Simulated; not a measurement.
# Sb2TeSe2, PBE: a self-consistent calculation at fixed positions

Program: an electronic-structure code (development build), plane waves with its own PAW datasets. The cell is a slab in vacuum. It was generated, and needn't be a real material.

## Input

Lengths are in Å, energies in eV and positions fractional. Keys for the starting density, mixing and convergence are left out.

```yaml
crystal:
  lattice:
    - [10.049469, 0.0, 0.0]
    - [-0.813707, 4.054466, 0.0]
    - [0.0, 0.0, 15.630253]
  atoms:
    - { symbol: Sb, position: [0.141649, 0.80059, 0.209868] }
    - { symbol: Sb, position: [0.759997, 0.61249, 0.015998] }
    - { symbol: Te, position: [0.601065, 0.558755, 0.170248] }
    - { symbol: Se, position: [0.321217, 0.894142, 0.075079] }
    - { symbol: Se, position: [0.984879, 0.165122, 0.119196] }
kpoints:
  mp_grid: { grid: [2, 5, 1], shift: [0.0, 0.0, 0.0] }
magnetization:
  spin_polarized: false
scf:
  occupations: { method: fermi_dirac }
  lower_state_search: "off"
hamiltonian:
  pseudopotentials: { kind: paw }
  xc: pbe
basis:
  ecutwfc: 420
```

## Result

- Free energy: -30884.4583 eV per cell, -6176.8917 eV per atom (its zero depends on the PAW datasets)
- Energy extrapolated to zero smearing: -30884.3779 eV per cell
- Valence electrons: 78
- k-points at the start of the run: 6
- Spin: not polarised

Electrons near each atom are the smooth valence density's integral over a sphere (radii in Å: Sb 1.40, Te 1.40, Se 1.40). The spheres may overlap, only waves up to 11 Å⁻¹ are summed, and the values aren't ionic charges.

| Atom | Electrons |
|---|---|
| Sb 1 | 12.82 |
| Sb 2 | 12.80 |
| Te 3 | 13.86 |
| Se 4 | 14.64 |
| Se 5 | 14.71 |

Long-wave Fourier components of the smooth valence density, as the integral over the cell of the density times exp(-iG·r), in electrons:

| h k l | d, Å | Re | Im |
|---|---|---|---|
| 0 0 1 | 15.630 | 51.3 | -47.2 |
| 1 0 0 | 9.853 | 6.22 | -0.36 |
| 1 0 1 | 8.335 | -3.89 | -1.32 |
| 1 0 -1 | 8.335 | 8.92 | 9.29 |
| 0 0 2 | 7.815 | 3.54 | -48.8 |
| 1 0 2 | 6.123 | -7.39 | 5.23 |
| 1 0 -2 | 6.123 | 1.60 | 13.1 |
| 0 0 3 | 5.210 | -16.4 | -18.5 |
| 2 0 0 | 4.926 | -5.65 | -9.07 |
| 2 0 1 | 4.699 | -22.9 | -0.86 |
| 2 0 -1 | 4.699 | 6.59 | 8.90 |
| 1 0 3 | 4.606 | -4.99 | 6.89 |
| 1 0 -3 | 4.606 | -1.99 | 7.30 |
| 2 0 2 | 4.168 | -18.1 | 17.0 |

This state isn't known to be the ground state.
